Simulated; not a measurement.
# Ba2Br2Cl2, PBE: a self-consistent calculation at fixed positions

Program: an electronic-structure code (development build), plane waves with its own PAW datasets. The cell is a known structure type with other elements put in, then strained and with its atoms displaced. It was generated, and needn't be a real material.

## Input

Lengths are in Å, energies in eV and positions fractional. Keys for the starting density, mixing and convergence are left out.

```yaml
crystal:
  lattice:
    - [4.713205, -0.030685, 0.120516]
    - [-0.030685, 4.785488, 0.04295]
    - [0.198926, 0.070894, 7.970009]
  atoms:
    - { symbol: Ba, position: [0.249439, 0.275286, 0.194805], spin: 0.1667 }
    - { symbol: Ba, position: [0.741302, 0.76729, 0.803074], spin: 0.1667 }
    - { symbol: Br, position: [0.255784, 0.269029, 0.656805], spin: 0.1667 }
    - { symbol: Br, position: [0.750977, 0.735675, 0.353683], spin: 0.1667 }
    - { symbol: Cl, position: [0.744738, 0.251732, 0.001174], spin: 0.1667 }
    - { symbol: Cl, position: [0.223401, 0.755172, 0.990702], spin: 0.1667 }
kpoints:
  mp_grid: { grid: [4, 4, 3], shift: [0.5, 0.0, 0.5] }
magnetization:
  spin_polarized: true
scf:
  occupations: { method: fermi_dirac, width: 0.0912 }
hamiltonian:
  pseudopotentials: { kind: paw }
  xc: pbe
basis:
  ecutwfc: 420
total_charge: 1.0
```

## Result

- Free energy: -19642.2828 eV per cell, -3273.7138 eV per atom (its zero depends on the PAW datasets)
- Energy extrapolated to zero smearing: -19642.2004 eV per cell
- Valence electrons: 47
- k-points at the start of the run: 24
- Spin: collinear
- Total spin moment of the cell: about 0.7 μB

Electrons near each atom are the smooth valence density's integral over a sphere (radii in Å: Ba 1.40, Br 1.40, Cl 1.28). The spheres may overlap, only waves up to 11 Å⁻¹ are summed, and the values aren't ionic charges. The spin moments are the program's own, from other spheres that don't overlap.

| Atom | Electrons | Spin moment, μB |
|---|---|---|
| Ba 1 | 7.37 | 0.00 |
| Ba 2 | 7.38 | 0.00 |
| Br 3 | 5.89 | 0.29 |
| Br 4 | 5.90 | 0.26 |
| Cl 5 | 6.32 | 0.04 |
| Cl 6 | 6.32 | 0.04 |

Long-wave Fourier components of the smooth valence density, as its integral over the cell times exp(-iG·r), in electrons:

| h k l | d, Å | Re | Im |
|---|---|---|---|
| 0 0 1 | 7.961 | 11.1 | 0.61 |
| 0 1 0 | 4.785 | -1.25 | 0.07 |
| 1 0 0 | 4.708 | 0.24 | 0.09 |
| 1 0 1 | 4.146 | -2.04 | -0.65 |
| 0 1 1 | 4.135 | -2.72 | 0.94 |
| 0 1 -1 | 4.068 | 3.71 | -1.54 |
| 0 0 2 | 3.981 | -1.19 | 0.56 |
| 1 0 -1 | 3.966 | 3.09 | 0.17 |
| 1 -1 0 | 3.379 | 6.94 | 0.31 |
| 1 1 0 | 3.333 | -6.77 | 1.73 |
| 1 -1 1 | 3.137 | -8.93 | -0.52 |
| 1 1 1 | 3.130 | 8.22 | 0.80 |
| 1 0 2 | 3.119 | -9.22 | 0.45 |
| 0 1 2 | 3.088 | -10.2 | 0.95 |

This state isn't known to be the ground state.
